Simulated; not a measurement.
# YOs2Si2, PBE0: a self-consistent calculation at fixed positions

Program: an electronic-structure code (development build), plane waves with its own PAW datasets. The cell is strained, with displaced atoms. It was generated, and needn't be a real material.

## Input

Lengths are in Å, energies in eV and positions fractional. Keys for the starting density, mixing and convergence are left out.

```yaml
crystal:
  lattice:
    - [0.025006, 3.879666, -0.014915]
    - [4.042563, 0.025006, 0.060635]
    - [1.962739, 1.969811, -4.753318]
  atoms:
    - { symbol: "Y", position: [0.970741, 0.015593, 0.03393] }
    - { symbol: Os, position: [0.745939, 0.231764, 0.513924], spin: 2.0 }
    - { symbol: Os, position: [0.258292, 0.731085, 0.528817], spin: 2.0 }
    - { symbol: Si, position: [0.353583, 0.390139, 0.225367] }
    - { symbol: Si, position: [0.647243, 0.633284, 0.734489] }
kpoints:
  mp_grid: { grid: [3, 3, 2], shift: [0, 0, 0] }
magnetization:
  spin_polarized: true
scf:
  occupations: { method: fermi_dirac }
hamiltonian:
  pseudopotentials: { kind: paw }
  xc: pbe0
basis:
  ecutwfc: 420
```

## Result

The hybrid ran on the mesh above. Its free energy and density were then corrected to a 5×5×4 mesh, by adding the change that a PBE run showed between the two meshes.

- Free energy: -27892.6884 eV per cell, -5578.5377 eV per atom (its zero depends on the PAW datasets)
- Valence electrons: 51
- k-points at the start of the run: 10
- Spin: collinear
- Total spin moment of the cell: about 0.1 μB

Electrons near each atom are the smooth valence density's integral over a sphere (radii in Å: Y 1.40, Os 1.40, Si 1.40). The spheres may overlap, only waves up to 11 Å⁻¹ are summed, and the values aren't ionic charges. The spin moments are the program's own, from other spheres that don't overlap.

| Atom | Electrons | Spin moment, μB |
|---|---|---|
| Y 1 | 9.02 | 0.01 |
| Os 2 | 15.49 | 0.02 |
| Os 3 | 15.52 | 0.01 |
| Si 4 | 4.21 | 0.01 |
| Si 5 | 5.07 | 0.01 |

Long-wave Fourier components of the smooth valence density, as its integral over the cell times exp(-iG·r), in electrons:

| h k l | d, Å | Re | Im |
|---|---|---|---|
| 0 0 1 | 4.774 | -17.4 | 1.78 |
| 0 1 0 | 3.762 | 3.92 | -0.46 |
| 0 1 1 | 3.682 | 2.69 | -2.15 |
| 1 0 1 | 3.604 | 5.47 | -0.80 |
| 1 0 0 | 3.584 | 3.42 | 1.21 |
| 1 1 1 | 2.817 | -10.4 | 0.01 |
| 1 -1 0 | 2.781 | -10.3 | 3.70 |
| 0 1 -1 | 2.538 | 5.78 | 0.51 |
| 1 0 2 | 2.470 | 2.69 | -0.28 |
| 0 1 2 | 2.465 | 5.57 | -2.09 |
| 1 0 -1 | 2.451 | 4.37 | 1.45 |
| 1 1 0 | 2.442 | 17.9 | 1.77 |
| 1 -1 1 | 2.431 | 17.6 | -3.36 |
| 1 1 2 | 2.410 | 17.3 | -3.50 |

This state isn't known to be the ground state.
